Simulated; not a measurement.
# Sc3GeB, r2SCAN: a self-consistent calculation at fixed positions

Program: an electronic-structure code (development build), plane waves with its own PAW datasets. The cell is a known structure type with other elements put in, at an estimated volume, with no exact symmetry. It was generated, and needn't be a real material.

## Input

Lengths are in Å, energies in eV and positions fractional. Keys for the starting density, mixing and convergence are left out.

```yaml
crystal:
  lattice:
    - [4.45729544, -0.08939104, 0.02391206]
    - [-0.08939104, 4.34142013, -0.08957832]
    - [0.02391206, -0.08957832, 4.42011484]
  atoms:
    - { symbol: Sc, position: [0.991228, 0.478334, 0.474196] }
    - { symbol: Sc, position: [0.515216, 0.008825, 0.48514] }
    - { symbol: Sc, position: [0.477067, 0.504471, 0.037824] }
    - { symbol: Ge, position: [0.007293, 0.965437, 0.987154] }
    - { symbol: B, position: [0.505132, 0.522325, 0.505532] }
kpoints:
  mp_grid: { grid: [4, 4, 4], shift: [0.5, 0.5, 0.0] }
magnetization:
  spin_polarized: false
scf:
  occupations: { method: cold, width: 0.0302 }
  lower_state_search: "off"
hamiltonian:
  pseudopotentials: { kind: paw }
  xc: r2scan
basis:
  ecutwfc: 500
```

## Result

- Free energy: -10883.3118 eV per cell, -2176.6624 eV per atom (its zero depends on the PAW datasets)
- Energy extrapolated to zero smearing: -10883.3119 eV per cell
- Valence electrons: 50
- k-points at the start of the run: 32
- Spin: not polarised

Electrons near each atom are the smooth valence density's integral over a sphere (radii in Å: Sc 1.40, Ge 1.40, B 1.15). The spheres may overlap, only waves up to 11 Å⁻¹ are summed, and the values aren't ionic charges.

| Atom | Electrons |
|---|---|
| Sc 1 | 9.80 |
| Sc 2 | 9.88 |
| Sc 3 | 9.84 |
| Ge 4 | 12.96 |
| B 5 | 3.29 |

Long-wave Fourier components of the smooth valence density, as its integral over the cell times exp(-iG·r), in electrons:

| h k l | d, Å | Re | Im |
|---|---|---|---|
| 1 0 0 | 4.454 | 1.12 | -0.40 |
| 0 0 1 | 4.417 | 0.91 | -3.07 |
| 0 1 0 | 4.336 | 0.87 | 1.51 |
| 1 -1 0 | 3.172 | 4.84 | -0.53 |
| 0 1 -1 | 3.159 | 5.33 | 0.57 |
| 1 0 1 | 3.151 | 5.40 | -0.54 |
| 1 0 -1 | 3.122 | 5.51 | -4.26 |
| 1 1 0 | 3.046 | 5.11 | 1.88 |
| 0 1 1 | 3.033 | 4.57 | 5.92 |
| 1 -1 1 | 2.622 | 24.3 | -1.33 |
| 1 1 -1 | 2.534 | 23.3 | 1.69 |
| 1 -1 -1 | 2.533 | 22.6 | -2.90 |
| 1 1 1 | 2.482 | 22.8 | 3.21 |
| 2 0 0 | 2.227 | 22.3 | 0.14 |

This state isn't known to be the ground state.
